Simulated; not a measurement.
# Mg2Al2F10, LDA: a self-consistent calculation at fixed positions

Program: an electronic-structure code (development build), plane waves with its own PAW datasets. The cell is strained, with displaced atoms. It was generated, and needn't be a real material.

## Input

Lengths are in Å, energies in eV and positions fractional. Keys for the starting density, mixing and convergence are left out.

```yaml
crystal:
  lattice:
    - [0.021265, -0.068927, 7.259686]
    - [3.694693, -3.084769, 1.855607]
    - [3.77808, 3.149287, 1.796047]
  atoms:
    - { symbol: Mg, position: [0.994926, 0.994209, 0.966092] }
    - { symbol: Mg, position: [0.504017, 0.99416, 0.977603] }
    - { symbol: Al, position: [0.25773, 0.495987, 0.473252] }
    - { symbol: Al, position: [0.729261, 0.525264, 0.512359] }
    - { symbol: F, position: [0.122931, 0.742795, 0.746502] }
    - { symbol: F, position: [0.617809, 0.719691, 0.745449] }
    - { symbol: F, position: [0.360572, 0.310765, 0.245718] }
    - { symbol: F, position: [0.912288, 0.248074, 0.262875] }
    - { symbol: F, position: [0.052515, 0.512715, 0.462844] }
    - { symbol: F, position: [0.528026, 0.4695, 0.538749] }
    - { symbol: F, position: [0.268399, 0.798318, 0.203633] }
    - { symbol: F, position: [0.762904, 0.780693, 0.157347] }
    - { symbol: F, position: [0.237563, 0.240107, 0.796861] }
    - { symbol: F, position: [0.747979, 0.204611, 0.862945] }
kpoints:
  mp_grid: { grid: [3, 4, 4], shift: [0.0, 0.5, 0.5] }
magnetization:
  spin_polarized: false
scf:
  occupations: { method: fermi_dirac }
  lower_state_search: "off"
hamiltonian:
  pseudopotentials: { kind: paw }
  xc: lda
basis:
  ecutwfc: 420
```

## Result

- Free energy: -12783.3087 eV per cell, -913.0935 eV per atom (its zero depends on the PAW datasets)
- Energy extrapolated to zero smearing: -12783.3087 eV per cell
- Valence electrons: 96
- k-points at the start of the run: 24
- Spin: not polarised

Electrons near each atom are the smooth valence density's integral over a sphere (radii in Å: Mg 1.40, Al 1.40, F 0.96). The spheres may overlap, only waves up to 11 Å⁻¹ are summed, and the values aren't ionic charges.

| Atom | Electrons |
|---|---|
| Mg 1 | 9.84 |
| Mg 2 | 9.20 |
| Al 3 | 6.93 |
| Al 4 | 5.15 |
| F 5 | 6.77 |
| F 6 | 6.83 |
| F 7 | 6.84 |
| F 8 | 6.69 |
| F 9 | 6.88 |
| F 10 | 6.85 |
| F 11 | 6.75 |
| F 12 | 6.72 |
| F 13 | 6.73 |
| F 14 | 6.73 |

Long-wave Fourier components of the smooth valence density, as its integral over the cell times exp(-iG·r), in electrons:

| h k l | d, Å | Re | Im |
|---|---|---|---|
| 1 0 0 | 6.511 | 1.07 | -2.39 |
| 0 0 1 | 4.847 | 12.0 | 2.28 |
| 0 1 0 | 4.721 | 2.68 | 0.17 |
| 1 1 0 | 4.525 | 1.35 | 2.82 |
| 1 0 1 | 4.500 | -2.06 | 1.92 |
| 1 1 1 | 4.115 | -0.52 | 1.75 |
| 0 1 1 | 3.730 | 27.5 | 3.01 |
| 1 0 -1 | 3.472 | 1.65 | 7.46 |
| 1 -1 0 | 3.369 | 3.25 | 3.76 |
| 2 1 1 | 3.272 | -5.18 | 1.29 |
| 2 0 0 | 3.256 | 2.87 | -5.05 |
| 2 1 0 | 3.163 | 19.5 | 4.66 |
| 0 1 -1 | 3.116 | 30.5 | -1.78 |
| 2 0 1 | 3.110 | 19.6 | 8.35 |

This state isn't known to be the ground state.
